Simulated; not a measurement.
# O8Si2Na4, a composed functional: a self-consistent calculation at fixed positions

Program: an electronic-structure code (development build), plane waves with its own PAW datasets. The cell is a known structure type with other elements put in, at an estimated volume, with no exact symmetry. It was generated, and needn't be a real material.

## Input

Lengths are in Å, energies in eV and positions fractional. Keys for the starting density, mixing and convergence are left out.

```yaml
crystal:
  lattice:
    - [-0.02008792, 4.63861599, 4.55703897]
    - [4.57837347, -0.02313455, 4.5600856]
    - [4.55005834, 4.61334748, 0.00518059]
  atoms:
    - { symbol: O, position: [0.260477, 0.261214, 0.265706] }
    - { symbol: O, position: [0.294252, 0.737553, 0.733596] }
    - { symbol: O, position: [0.261031, 0.255935, 0.717851] }
    - { symbol: O, position: [0.730414, 0.289608, 0.740372] }
    - { symbol: O, position: [0.708444, 0.260496, 0.264577] }
    - { symbol: O, position: [0.738146, 0.739727, 0.733731] }
    - { symbol: O, position: [0.264665, 0.716068, 0.261544] }
    - { symbol: O, position: [0.739013, 0.738277, 0.285431] }
    - { symbol: Si, position: [0.376328, 0.371802, 0.372012] }
    - { symbol: Si, position: [0.628955, 0.622754, 0.622685] }
    - { symbol: Na, position: [0.99634, 0.999017, 0.004789] }
    - { symbol: Na, position: [0.498479, 0.00795, 0.995914] }
    - { symbol: Na, position: [0.997982, 0.001284, 0.50108] }
    - { symbol: Na, position: [0.998904, 0.50279, 0.000587] }
kpoints:
  mp_grid: { grid: [4, 4, 4], shift: [0.5, 0.5, 0.0] }
magnetization:
  spin_polarized: false
scf:
  occupations: { method: gaussian, width: 0.2969 }
  lower_state_search: "off"
hamiltonian:
  pseudopotentials: { kind: paw }
  xc: { exchange: pbe, correlation: lda }
basis:
  ecutwfc: 420
```

## Result

- Free energy: -11898.0517 eV per cell, -849.8608 eV per atom (its zero depends on the PAW datasets)
- Energy extrapolated to zero smearing: -11897.6198 eV per cell
- Valence electrons: 92
- k-points at the start of the run: 32
- Spin: not polarised

Electrons near each atom are the smooth valence density's integral over a sphere (radii in Å: O 0.95, Si 1.40, Na 1.40). The spheres may overlap, only waves up to 11 Å⁻¹ are summed, and the values aren't ionic charges.

| Atom | Electrons |
|---|---|
| O 1 | 5.60 |
| O 2 | 5.57 |
| O 3 | 5.56 |
| O 4 | 5.59 |
| O 5 | 5.59 |
| O 6 | 5.58 |
| O 7 | 5.55 |
| O 8 | 5.59 |
| Si 9 | 4.83 |
| Si 10 | 5.00 |
| Na 11 | 8.36 |
| Na 12 | 8.38 |
| Na 13 | 8.36 |
| Na 14 | 8.35 |

Long-wave Fourier components of the smooth valence density, as its integral over the cell times exp(-iG·r), in electrons:

| h k l | d, Å | Re | Im |
|---|---|---|---|
| 0 1 0 | 5.319 | 7.70 | -0.31 |
| 1 0 0 | 5.315 | 6.71 | 0.33 |
| 1 1 1 | 5.284 | -7.02 | 0.33 |
| 0 0 1 | 5.276 | 7.14 | -0.06 |
| 1 0 1 | 4.637 | 0.01 | -0.66 |
| 0 1 1 | 4.574 | -0.01 | -0.38 |
| 1 1 0 | 4.556 | -0.16 | 0.38 |
| 1 -1 0 | 3.274 | 3.15 | -0.68 |
| 2 1 1 | 3.251 | -3.06 | -0.02 |
| 0 1 -1 | 3.249 | 2.74 | -0.36 |
| 1 1 2 | 3.240 | -2.93 | -0.24 |
| 1 2 1 | 3.231 | -2.77 | -0.33 |
| 1 0 -1 | 3.225 | 2.95 | 0.60 |
| 1 -1 1 | 2.796 | -15.3 | -0.72 |

This state isn't known to be the ground state.
